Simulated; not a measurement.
# CeB6, PBEsol: a self-consistent calculation at fixed positions

Program: an electronic-structure code (development build), plane waves with its own PAW datasets. The cell matches entry 2102953 of the Crystallography Open Database, at 0.967 times its volume per atom.

## Input

Lengths are in Å, energies in eV and positions fractional. Keys for the starting density, mixing and convergence are left out.

```yaml
crystal:
  lattice:
    - [4.10013673, 0.0, 0.0]
    - [0.0, 4.10013673, 0.0]
    - [0.0, 0.0, 4.10013673]
  atoms:
    - { symbol: Ce, position: [0.5, 0.5, 0.5] }
    - { symbol: B, position: [0.0, 0.0, 0.3009] }
    - { symbol: B, position: [0.0, 0.0, 0.6991] }
    - { symbol: B, position: [0.3009, 0.0, 0.0] }
    - { symbol: B, position: [0.6991, 0.0, 0.0] }
    - { symbol: B, position: [0.0, 0.3009, 0.0] }
    - { symbol: B, position: [0.0, 0.6991, 0.0] }
kpoints:
  mp_grid: { grid: [5, 5, 5], shift: [0.5, 0.5, 0.5] }
magnetization:
  spin_polarized: false
scf:
  occupations: { method: fermi_dirac }
  lower_state_search: "off"
hamiltonian:
  pseudopotentials: { kind: paw }
  xc: pbesol
basis:
  ecutwfc: 420
```

## Result

- Free energy: -7404.4040 eV per cell, -1057.7720 eV per atom (its zero depends on the PAW datasets)
- Energy extrapolated to zero smearing: -7404.3180 eV per cell
- Valence electrons: 30
- k-points at the start of the run: 10
- Spin: not polarised

Electrons near each atom are the smooth valence density's integral over a sphere (radii in Å: Ce 1.40, B 1.15). The spheres may overlap, only waves up to 11 Å⁻¹ are summed, and the values aren't ionic charges.

| Atom | Electrons |
|---|---|
| Ce 1 | 9.30 |
| B 2 | 3.66 |
| B 3 | 3.66 |
| B 4 | 3.66 |
| B 5 | 3.66 |
| B 6 | 3.66 |
| B 7 | 3.66 |

Long-wave Fourier components of the smooth valence density, as its integral over the cell times exp(-iG·r), in electrons:

| h k l | d, Å | Re | Im |
|---|---|---|---|
| 0 0 1 | 4.100 | -0.11 | 0.00 |
| 0 1 0 | 4.100 | -0.11 | 0.00 |
| 1 0 0 | 4.100 | -0.11 | 0.00 |
| 0 1 1 | 2.899 | 5.26 | 0.00 |
| 0 1 -1 | 2.899 | 5.26 | 0.00 |
| 1 0 1 | 2.899 | 5.26 | 0.00 |
| 1 0 -1 | 2.899 | 5.26 | 0.00 |
| 1 1 0 | 2.899 | 5.26 | 0.00 |
| 1 -1 0 | 2.899 | 5.26 | 0.00 |
| 1 1 1 | 2.367 | -4.53 | 0.00 |
| 1 1 -1 | 2.367 | -4.53 | 0.00 |
| 1 -1 1 | 2.367 | -4.53 | 0.00 |
| 1 -1 -1 | 2.367 | -4.53 | 0.00 |
| 0 0 2 | 2.050 | 3.19 | 0.00 |

This state isn't known to be the ground state.
